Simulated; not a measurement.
# Cs2MnCl6, PBE +U: a self-consistent calculation at fixed positions

Program: an electronic-structure code (development build), plane waves with its own PAW datasets. The cell is a known structure type with other elements put in, at an estimated volume. It was generated, and needn't be a real material.

## Input

Lengths are in Å, energies in eV and positions fractional. Keys for the starting density, mixing and convergence are left out.

```yaml
crystal:
  lattice:
    - [0.0, 5.09479732, 5.09479732]
    - [5.09479732, 0.0, 5.09479732]
    - [5.09479732, 5.09479732, 0.0]
  atoms:
    - { symbol: Cs, position: [0.25, 0.25, 0.25] }
    - { symbol: Cs, position: [0.75, 0.75, 0.75] }
    - { symbol: Mn, position: [0.0, 0.0, 0.0] }
    - { symbol: Cl, position: [0.76, 0.24, 0.24] }
    - { symbol: Cl, position: [0.24, 0.76, 0.24] }
    - { symbol: Cl, position: [0.24, 0.76, 0.76] }
    - { symbol: Cl, position: [0.76, 0.24, 0.76] }
    - { symbol: Cl, position: [0.24, 0.24, 0.76] }
    - { symbol: Cl, position: [0.76, 0.76, 0.24] }
kpoints:
  mp_grid: { grid: [3, 3, 3], shift: [0.0, 0.0, 0.0] }
magnetization:
  spin_polarized: true
scf:
  occupations: { method: fermi_dirac }
hamiltonian:
  pseudopotentials: { kind: paw }
  xc: pbe
  hubbard:
    projectors: all-electron-ortho-atomic
    sites:
      - { species: Mn, l: d, u_eff: 2.54 }
      - { species: Cl, l: p, u_eff: 0.0 }
    v: [{ species: [Mn, Cl], l: [d, p], v: 1.08, r_cut: 2.935 }]
basis:
  ecutwfc: 420
```

## Result

- Free energy: -21729.6282 eV per cell, -2414.4031 eV per atom (its zero depends on the PAW datasets)
- Energy extrapolated to zero smearing: -21729.6258 eV per cell
- Valence electrons: 75
- k-points at the start of the run: 4
- Spin: collinear
- Total spin moment of the cell: about 3.0 μB

Electrons near each atom are the smooth valence density's integral over a sphere (radii in Å: Cs 1.40, Mn 1.40, Cl 1.28). The spheres may overlap, only waves up to 11 Å⁻¹ are summed, and the values aren't ionic charges. The spin moments are the program's own, from other spheres that don't overlap.

| Atom | Electrons | Spin moment, μB |
|---|---|---|
| Cs 1 | 6.69 | 0.00 |
| Cs 2 | 6.69 | 0.00 |
| Mn 3 | 14.04 | 3.16 |
| Cl 4 | 6.14 | -0.05 |
| Cl 5 | 6.14 | -0.05 |
| Cl 6 | 6.14 | -0.05 |
| Cl 7 | 6.14 | -0.05 |
| Cl 8 | 6.14 | -0.05 |
| Cl 9 | 6.14 | -0.05 |

Long-wave Fourier components of the smooth valence density, as its integral over the cell times exp(-iG·r), in electrons:

| h k l | d, Å | Re | Im |
|---|---|---|---|
| 0 0 1 | 5.883 | 15.4 | 0.00 |
| 0 1 0 | 5.883 | 15.4 | 0.00 |
| 1 0 0 | 5.883 | 15.4 | 0.00 |
| 1 1 1 | 5.883 | 15.4 | 0.00 |
| 0 1 1 | 5.095 | 12.0 | 0.00 |
| 1 0 1 | 5.095 | 12.0 | 0.00 |
| 1 1 0 | 5.095 | 12.0 | 0.00 |
| 1 1 2 | 3.603 | 10.7 | 0.00 |
| 1 -1 0 | 3.603 | 10.7 | 0.00 |
| 0 1 -1 | 3.603 | 10.7 | 0.00 |
| 1 0 -1 | 3.603 | 10.7 | 0.00 |
| 1 2 1 | 3.603 | 10.7 | 0.00 |
| 2 1 1 | 3.603 | 10.7 | 0.00 |
| 1 -1 1 | 3.072 | 9.84 | 0.00 |

This state isn't known to be the ground state.
